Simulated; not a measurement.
# Pd4Ca4Ge2, PBE: a self-consistent calculation at fixed positions

Program: an electronic-structure code (development build), plane waves with its own PAW datasets. The cell is a crystal's, with a point defect. It was generated, and needn't be a real material.

## Input

Lengths are in Å, energies in eV and positions fractional. Keys for the starting density, mixing and convergence are left out.

```yaml
crystal:
  lattice:
    - [-5.131156, 0.033559, 2.782417]
    - [0.057714, -0.035049, 5.668741]
    - [-0.049308, 7.959156, 2.786094]
  atoms:
    - { symbol: Pd, position: [0.799879, 0.568181, 0.225446] }
    - { symbol: Pd, position: [0.203337, 0.676236, 0.742911] }
    - { symbol: Pd, position: [0.69529, 0.610671, 0.754262] }
    - { symbol: Ca, position: [0.341025, 0.057585, 0.257976] }
    - { symbol: Ge, position: [0.984332, 0.379644, 0.979103] }
    - { symbol: Ge, position: [0.49945, 0.569197, 0.502714] }
    - { symbol: Pd, position: [0.833955, 0.990272, 0.398131] }
    - { symbol: Ca, position: [0.155231, 0.23235, 0.578035] }
    - { symbol: Ca, position: [0.665164, 0.072707, 0.906642] }
    - { symbol: Ca, position: [0.32964, 0.644981, 0.085271] }
kpoints:
  mp_grid: { grid: [4, 4, 3], shift: [0.5, 0.0, 0.0] }
magnetization:
  spin_polarized: false
scf:
  occupations: { method: fermi_dirac }
  lower_state_search: "off"
hamiltonian:
  pseudopotentials: { kind: paw }
  xc: pbe
basis:
  ecutwfc: 420
```

## Result

- Free energy: -43752.7190 eV per cell, -4375.2719 eV per atom (its zero depends on the PAW datasets)
- Energy extrapolated to zero smearing: -43752.6461 eV per cell
- Valence electrons: 140
- k-points at the start of the run: 24
- Spin: not polarised

Electrons near each atom are the smooth valence density's integral over a sphere (radii in Å: Pd 1.40, Ca 1.40, Ge 1.40). The spheres may overlap, only waves up to 11 Å⁻¹ are summed, and the values aren't ionic charges.

| Atom | Electrons |
|---|---|
| Pd 1 | 17.30 |
| Pd 2 | 17.28 |
| Pd 3 | 17.33 |
| Ca 4 | 8.66 |
| Ge 5 | 13.05 |
| Ge 6 | 12.90 |
| Pd 7 | 16.98 |
| Ca 8 | 8.40 |
| Ca 9 | 8.41 |
| Ca 10 | 8.44 |

Long-wave Fourier components of the smooth valence density, as its integral over the cell times exp(-iG·r), in electrons:

| h k l | d, Å | Re | Im |
|---|---|---|---|
| 0 0 1 | 7.975 | -4.56 | 4.55 |
| 1 0 0 | 5.159 | 4.25 | 15.9 |
| 0 1 0 | 4.807 | -26.3 | 19.8 |
| 0 1 1 | 4.753 | -21.1 | -19.8 |
| 1 1 0 | 4.708 | 0.50 | -16.0 |
| 1 1 1 | 4.705 | -18.4 | 4.64 |
| 1 0 1 | 4.370 | 19.4 | -3.27 |
| 1 0 -1 | 4.293 | -3.36 | 2.13 |
| 0 0 2 | 3.987 | -12.4 | 6.53 |
| 0 1 -1 | 3.683 | -1.56 | 9.83 |
| 1 1 -1 | 3.615 | -10.8 | -14.3 |
| 1 1 2 | 3.611 | -5.66 | 11.2 |
| 0 1 2 | 3.610 | 14.4 | -4.46 |
| 1 0 2 | 3.185 | -20.3 | -1.70 |

This state isn't known to be the ground state.
